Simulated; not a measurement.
# NYb, PBE: a self-consistent calculation at fixed positions

Program: an electronic-structure code (development build), plane waves with its own PAW datasets. The cell is a known structure type with other elements put in, at an estimated volume. It was generated, and needn't be a real material.

## Input

Lengths are in Å, energies in eV and positions fractional. Keys for the starting density, mixing and convergence are left out.

```yaml
crystal:
  lattice:
    - [3.149066, 0.0, 0.0]
    - [0.0, 3.149066, 0.0]
    - [0.0, 0.0, 3.633183]
  atoms:
    - { symbol: "N", position: [0.0, 0.0, 0.0] }
    - { symbol: Yb, position: [0.5, 0.5, 0.5] }
kpoints:
  mp_grid: { grid: [6, 6, 5], shift: [0.5, 0.5, 0.5] }
magnetization:
  spin_polarized: false
scf:
  occupations: { method: fermi_dirac }
  lower_state_search: "off"
hamiltonian:
  pseudopotentials: { kind: paw }
  xc: pbe
basis:
  ecutwfc: 420
```

## Result

- Free energy: -14178.8384 eV per cell, -7089.4192 eV per atom (its zero depends on the PAW datasets)
- Energy extrapolated to zero smearing: -14178.7675 eV per cell
- Valence electrons: 29
- k-points at the start of the run: 18
- Spin: not polarised

Electrons near each atom are the smooth valence density's integral over a sphere (radii in Å: N 1.02, Yb 1.40). The spheres may overlap, only waves up to 11 Å⁻¹ are summed, and the values aren't ionic charges.

| Atom | Electrons |
|---|---|
| N 1 | 4.46 |
| Yb 2 | 21.93 |

Long-wave Fourier components of the smooth valence density, as its integral over the cell times exp(-iG·r), in electrons:

| h k l | d, Å | Re | Im |
|---|---|---|---|
| 0 0 1 | 3.633 | -14.1 | 0.00 |
| 0 1 0 | 3.149 | -13.3 | 0.00 |
| 1 0 0 | 3.149 | -13.3 | 0.00 |
| 0 1 1 | 2.380 | 16.6 | 0.00 |
| 0 1 -1 | 2.380 | 16.6 | 0.00 |
| 1 0 1 | 2.380 | 16.6 | 0.00 |
| 1 0 -1 | 2.380 | 16.6 | 0.00 |
| 1 1 0 | 2.227 | 15.6 | 0.00 |
| 1 -1 0 | 2.227 | 15.6 | 0.00 |
| 1 1 1 | 1.899 | -9.59 | 0.00 |
| 1 1 -1 | 1.899 | -9.59 | 0.00 |
| 1 -1 1 | 1.899 | -9.59 | 0.00 |
| 1 -1 -1 | 1.899 | -9.59 | 0.00 |
| 0 0 2 | 1.817 | 12.1 | 0.00 |

This state isn't known to be the ground state.
